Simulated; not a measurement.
# ZrTe4Bi2Rb2, PBE: a self-consistent calculation at fixed positions

Program: an electronic-structure code (development build), plane waves with its own PAW datasets. The cell is a known structure type with other elements put in, at an estimated volume. It was generated, and needn't be a real material.

## Input

Lengths are in Å, energies in eV and positions fractional. Keys for the starting density, mixing and convergence are left out.

```yaml
crystal:
  lattice:
    - [6.581011, 0.0, 0.0]
    - [3.290506, -7.66706, 0.0]
    - [0.0, 0.0, -6.591124]
  atoms:
    - { symbol: Zr, position: [0.0, 0.0, 0.0] }
    - { symbol: Te, position: [0.13618, 0.21242, 0.24098] }
    - { symbol: Te, position: [0.86382, 0.78758, 0.24098] }
    - { symbol: Te, position: [0.3486, 0.78758, 0.75902] }
    - { symbol: Te, position: [0.6514, 0.21242, 0.75902] }
    - { symbol: Bi, position: [0.0, 0.0, 0.5] }
    - { symbol: Bi, position: [0.5, 0.0, 0.0] }
    - { symbol: Rb, position: [0.5, 0.5, 0.2603] }
    - { symbol: Rb, position: [0.0, 0.5, 0.7397] }
kpoints:
  mp_grid: { grid: [3, 3, 3], shift: [0.0, 0.0, 0.0] }
magnetization:
  spin_polarized: false
scf:
  occupations: { method: gaussian, width: 0.1717 }
  lower_state_search: "off"
hamiltonian:
  pseudopotentials: { kind: paw }
  xc: pbe
basis:
  ecutwfc: 420
```

## Result

- Free energy: -63432.8545 eV per cell, -7048.0949 eV per atom (its zero depends on the PAW datasets)
- Energy extrapolated to zero smearing: -63432.8144 eV per cell
- Valence electrons: 124
- k-points at the start of the run: 8
- Spin: not polarised

Electrons near each atom are the smooth valence density's integral over a sphere (radii in Å: Zr 1.40, Te 1.40, Bi 1.40, Rb 1.40). The spheres may overlap, only waves up to 11 Å⁻¹ are summed, and the values aren't ionic charges.

| Atom | Electrons |
|---|---|
| Zr 1 | 10.18 |
| Te 2 | 14.26 |
| Te 3 | 14.26 |
| Te 4 | 14.26 |
| Te 5 | 14.26 |
| Bi 6 | 12.96 |
| Bi 7 | 12.97 |
| Rb 8 | 7.45 |
| Rb 9 | 7.45 |

Long-wave Fourier components of the smooth valence density, as its integral over the cell times exp(-iG·r), in electrons:

| h k l | d, Å | Re | Im |
|---|---|---|---|
| 0 1 0 | 7.667 | 35.5 | 0.00 |
| 0 0 1 | 6.591 | 12.4 | 0.00 |
| 1 1 0 | 6.048 | 11.9 | 0.00 |
| 1 0 0 | 6.048 | 11.9 | 0.00 |
| 0 1 1 | 4.998 | 10.5 | 0.00 |
| 0 1 -1 | 4.998 | 10.5 | 0.00 |
| 1 1 1 | 4.456 | -13.2 | 18.4 |
| 1 1 -1 | 4.456 | -13.2 | -18.4 |
| 1 0 1 | 4.456 | -13.2 | -18.4 |
| 1 0 -1 | 4.456 | -13.2 | 18.4 |
| 1 2 0 | 4.037 | 6.90 | 0.00 |
| 1 -1 0 | 4.037 | 6.90 | 0.00 |
| 0 2 0 | 3.833 | -2.56 | 0.00 |
| 1 2 1 | 3.442 | -11.1 | 47.8 |

This state isn't known to be the ground state.
